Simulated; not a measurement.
# Cl2K4, r2SCAN: a self-consistent calculation at fixed positions

Program: an electronic-structure code (development build), plane waves with its own PAW datasets. The cell is a known structure type with other elements put in, at an estimated volume. It was generated, and needn't be a real material.

## Input

Lengths are in Å, energies in eV and positions fractional. Keys for the starting density, mixing and convergence are left out.

```yaml
crystal:
  lattice:
    - [0.0, 4.575882, 4.575882]
    - [4.575882, 0.0, 4.575882]
    - [4.575882, 4.575882, 0.0]
  atoms:
    - { symbol: Cl, position: [0.0, 0.0, 0.0] }
    - { symbol: Cl, position: [0.25, 0.25, 0.25] }
    - { symbol: K, position: [0.625, 0.625, 0.625] }
    - { symbol: K, position: [0.125, 0.625, 0.625] }
    - { symbol: K, position: [0.625, 0.625, 0.125] }
    - { symbol: K, position: [0.625, 0.125, 0.625] }
kpoints:
  mp_grid: { grid: [4, 4, 4], shift: [0.0, 0.0, 0.0] }
magnetization:
  spin_polarized: false
scf:
  occupations: { method: fermi_dirac, width: 0.0285 }
  lower_state_search: "off"
hamiltonian:
  pseudopotentials: { kind: paw }
  xc: r2scan
basis:
  ecutwfc: 500
```

## Result

- Free energy: -8340.2984 eV per cell, -1390.0497 eV per atom (its zero depends on the PAW datasets)
- Energy extrapolated to zero smearing: -8340.2942 eV per cell
- Valence electrons: 50
- k-points at the start of the run: 8
- Spin: not polarised

Electrons near each atom are the smooth valence density's integral over a sphere (radii in Å: Cl 1.28, K 1.40). The spheres may overlap, only waves up to 11 Å⁻¹ are summed, and the values aren't ionic charges.

| Atom | Electrons |
|---|---|
| Cl 1 | 6.17 |
| Cl 2 | 6.17 |
| K 3 | 7.90 |
| K 4 | 7.90 |
| K 5 | 7.90 |
| K 6 | 7.90 |

Long-wave Fourier components of the smooth valence density, as its integral over the cell times exp(-iG·r), in electrons:

| h k l | d, Å | Re | Im |
|---|---|---|---|
| 0 0 1 | 5.284 | -4.30 | 4.30 |
| 0 1 0 | 5.284 | -4.30 | 4.30 |
| 1 0 0 | 5.284 | -4.30 | 4.30 |
| 1 1 1 | 5.284 | -4.30 | -4.30 |
| 0 1 -1 | 3.236 | 8.21 | 0.00 |
| 1 0 -1 | 3.236 | 8.21 | 0.00 |
| 1 1 2 | 3.236 | 8.21 | 0.00 |
| 1 -1 0 | 3.236 | 8.21 | 0.00 |
| 1 2 1 | 3.236 | 8.21 | 0.00 |
| 2 1 1 | 3.236 | 8.21 | 0.00 |
| 0 1 2 | 2.759 | 9.49 | 9.49 |
| 0 2 1 | 2.759 | 9.49 | 9.49 |
| 1 0 2 | 2.759 | 9.49 | 9.49 |
| 1 1 -1 | 2.759 | 9.49 | -9.49 |

This state isn't known to be the ground state.
